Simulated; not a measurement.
# Er2H4, PBE: a self-consistent calculation at fixed positions

Program: an electronic-structure code (development build), plane waves with its own PAW datasets. The cell is strained, with displaced atoms. It was generated, and needn't be a real material.

## Input

Lengths are in Å, energies in eV and positions fractional. Keys for the starting density, mixing and convergence are left out.

```yaml
crystal:
  lattice:
    - [-2.571639, -0.003025, 2.580004]
    - [2.575626, -0.008629, 2.583991]
    - [-0.005603, 5.148974, -0.011654]
  atoms:
    - { symbol: Er, position: [0.012096, 0.930925, 0.974169] }
    - { symbol: Er, position: [0.495197, 0.510736, 0.509572] }
    - { symbol: H, position: [0.947148, 0.452576, 0.243183] }
    - { symbol: H, position: [0.530434, 0.02351, 0.696276] }
    - { symbol: H, position: [0.024811, 0.542169, 0.762301] }
    - { symbol: H, position: [0.508879, 0.98801, 0.273258] }
kpoints:
  mp_grid: { grid: [5, 5, 4], shift: [0.5, 0.0, 0.0] }
magnetization:
  spin_polarized: false
scf:
  occupations: { method: fermi_dirac }
  lower_state_search: "off"
hamiltonian:
  pseudopotentials: { kind: paw }
  xc: pbe
basis:
  ecutwfc: 420
```

## Result

- Free energy: -24238.3079 eV per cell, -4039.7180 eV per atom (its zero depends on the PAW datasets)
- Energy extrapolated to zero smearing: -24237.7737 eV per cell
- Valence electrons: 48
- k-points at the start of the run: 51
- Spin: not polarised

Electrons near each atom are the smooth valence density's integral over a sphere (radii in Å: Er 1.40, H 0.66). The spheres may overlap, only waves up to 11 Å⁻¹ are summed, and the values aren't ionic charges.

| Atom | Electrons |
|---|---|
| Er 1 | 20.11 |
| Er 2 | 20.11 |
| H 3 | 0.68 |
| H 4 | 0.72 |
| H 5 | 0.76 |
| H 6 | 0.68 |

Long-wave Fourier components of the smooth valence density, as its integral over the cell times exp(-iG·r), in electrons:

| h k l | d, Å | Re | Im |
|---|---|---|---|
| 0 0 1 | 5.149 | -0.56 | 4.07 |
| 0 1 0 | 3.648 | -1.42 | 7.87 |
| 1 0 0 | 3.643 | -0.07 | -1.36 |
| 0 1 -1 | 2.983 | 28.3 | 3.87 |
| 1 0 -1 | 2.976 | 28.7 | -2.25 |
| 1 0 1 | 2.971 | 29.6 | 0.85 |
| 0 1 1 | 2.970 | 25.6 | 6.24 |
| 1 1 0 | 2.582 | 22.8 | 4.21 |
| 0 0 2 | 2.575 | 22.8 | 2.40 |
| 1 -1 0 | 2.574 | 21.7 | -5.10 |
| 1 1 -1 | 2.312 | 0.85 | 2.01 |
| 1 -1 1 | 2.304 | -0.38 | -4.56 |
| 1 1 1 | 2.304 | -2.14 | 6.99 |
| 1 -1 -1 | 2.300 | -2.32 | -9.29 |

This state isn't known to be the ground state.
